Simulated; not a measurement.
# Pd3Ce3Tl3, r2SCAN: a self-consistent calculation at fixed positions

Program: an electronic-structure code (development build), plane waves with its own PAW datasets. The cell is a crystal's, with a point defect. It was generated, and needn't be a real material.

## Input

Lengths are in Å, energies in eV and positions fractional. Keys for the starting density, mixing and convergence are left out.

```yaml
crystal:
  lattice:
    - [7.996611, 0.144829, 0.217128]
    - [-3.87288, 6.721658, -0.003157]
    - [0.109755, 0.061524, 3.887356]
  atoms:
    - { symbol: Pd, position: [0.003042, 0.007568, 0.51124] }
    - { symbol: Ce, position: [0.234476, 0.994471, 0.984104] }
    - { symbol: Tl, position: [0.747737, 0.757299, 0.007613] }
    - { symbol: Tl, position: [0.00359, 0.253557, 0.010402] }
    - { symbol: Pd, position: [0.339506, 0.669994, 0.995521] }
    - { symbol: Pd, position: [0.672893, 0.338836, 0.000819] }
    - { symbol: Ce, position: [0.584092, 0.996002, 0.520137] }
    - { symbol: Tl, position: [0.411291, 0.408692, 0.500009] }
    - { symbol: Ce, position: [0.008652, 0.590187, 0.488973] }
kpoints:
  mp_grid: { grid: [3, 3, 5], shift: [0.0, 0.5, 0.0] }
magnetization:
  spin_polarized: false
scf:
  occupations: { method: fermi_dirac }
  lower_state_search: standard
hamiltonian:
  pseudopotentials: { kind: paw }
  xc: r2scan
basis:
  ecutwfc: 500
```

## Result

- Free energy: -75105.6583 eV per cell, -8345.0731 eV per atom (its zero depends on the PAW datasets)
- Energy extrapolated to zero smearing: -75105.3906 eV per cell
- Valence electrons: 129
- k-points at the start of the run: 23
- Spin: not polarised

Electrons near each atom are the smooth valence density's integral over a sphere (radii in Å: Pd 1.40, Ce 1.40, Tl 1.40). The spheres may overlap, only waves up to 11 Å⁻¹ are summed, and the values aren't ionic charges.

| Atom | Electrons |
|---|---|
| Pd 1 | 17.56 |
| Ce 2 | 9.51 |
| Tl 3 | 11.44 |
| Tl 4 | 11.47 |
| Pd 5 | 17.33 |
| Pd 6 | 17.28 |
| Ce 7 | 9.33 |
| Tl 8 | 11.30 |
| Ce 9 | 9.32 |

Long-wave Fourier components of the smooth valence density, as its integral over the cell times exp(-iG·r), in electrons:

| h k l | d, Å | Re | Im |
|---|---|---|---|
| 1 0 0 | 6.990 | 3.84 | 0.04 |
| 0 1 0 | 6.788 | 1.77 | -0.63 |
| 1 -1 0 | 6.778 | 6.64 | 3.09 |
| 1 1 0 | 3.998 | 26.0 | -2.95 |
| 2 -1 0 | 3.992 | 24.4 | 2.02 |
| 0 0 1 | 3.882 | 16.2 | 1.33 |
| 1 -2 0 | 3.879 | 24.1 | 0.21 |
| 2 0 0 | 3.495 | 6.40 | 0.45 |
| 1 0 1 | 3.488 | -10.5 | 4.04 |
| 1 -1 1 | 3.415 | -15.7 | 2.75 |
| 0 1 1 | 3.414 | -14.6 | 4.70 |
| 0 2 0 | 3.394 | 0.96 | 3.50 |
| 2 -2 0 | 3.389 | 7.39 | 0.75 |
| 0 1 -1 | 3.327 | -13.9 | 0.11 |

This state isn't known to be the ground state.
